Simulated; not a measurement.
# NiO2Cu2, r2SCAN: a self-consistent calculation at fixed positions

Program: an electronic-structure code (development build), plane waves with its own PAW datasets. The cell is a known structure type with other elements put in, at an estimated volume. It was generated, and needn't be a real material.

## Input

Lengths are in Å, energies in eV and positions fractional. Keys for the starting density, mixing and convergence are left out.

```yaml
crystal:
  lattice:
    - [0.0, 2.694448, 0.0]
    - [2.333481, -1.347224, 0.0]
    - [-0.777821, 1.347224, -7.423204]
  atoms:
    - { symbol: Ni, position: [0.0, 0.0, 0.0] }
    - { symbol: O, position: [0.3894, 0.6521, 0.8733] }
    - { symbol: O, position: [0.6106, 0.3479, 0.1267] }
    - { symbol: Cu, position: [0.7911, 0.22333, 0.64113] }
    - { symbol: Cu, position: [0.2089, 0.77667, 0.35887] }
kpoints:
  mp_grid: { grid: [8, 8, 3], shift: [0.5, 0.5, 0.0] }
magnetization:
  spin_polarized: false
scf:
  occupations: { method: methfessel_paxton, width: 0.0229 }
  lower_state_search: "off"
hamiltonian:
  pseudopotentials: { kind: paw }
  xc: r2scan
basis:
  ecutwfc: 500
```

## Result

- Free energy: -20241.4965 eV per cell, -4048.2993 eV per atom (its zero depends on the PAW datasets)
- Energy extrapolated to zero smearing: -20241.4964 eV per cell
- Valence electrons: 68
- k-points at the start of the run: 96
- Spin: not polarised

Electrons near each atom are the smooth valence density's integral over a sphere (radii in Å: Ni 1.38, O 0.95, Cu 1.40). The spheres may overlap, only waves up to 11 Å⁻¹ are summed, and the values aren't ionic charges.

| Atom | Electrons |
|---|---|
| Ni 1 | 20.09 |
| O 2 | 5.84 |
| O 3 | 5.84 |
| Cu 4 | 18.53 |
| Cu 5 | 18.53 |

Long-wave Fourier components of the smooth valence density, as its integral over the cell times exp(-iG·r), in electrons:

| h k l | d, Å | Re | Im |
|---|---|---|---|
| 0 0 1 | 7.423 | 2.10 | 0.00 |
| 0 0 2 | 3.712 | 8.27 | 0.00 |
| 0 0 3 | 2.474 | 29.9 | 0.00 |
| 0 1 0 | 2.321 | 11.8 | 0.00 |
| 1 0 0 | 2.321 | 12.6 | 0.00 |
| 1 -1 1 | 2.321 | 12.6 | 0.00 |
| 0 1 -1 | 2.284 | -9.01 | 0.00 |
| 1 0 1 | 2.284 | -11.9 | 0.00 |
| 1 -1 0 | 2.284 | -11.8 | 0.00 |
| 0 1 1 | 2.152 | 20.4 | 0.00 |
| 1 0 -1 | 2.152 | 18.6 | 0.00 |
| 1 -1 2 | 2.152 | 18.6 | 0.00 |
| 0 1 -2 | 2.067 | 37.9 | 0.00 |
| 1 0 2 | 2.067 | 36.0 | 0.00 |

This state isn't known to be the ground state.
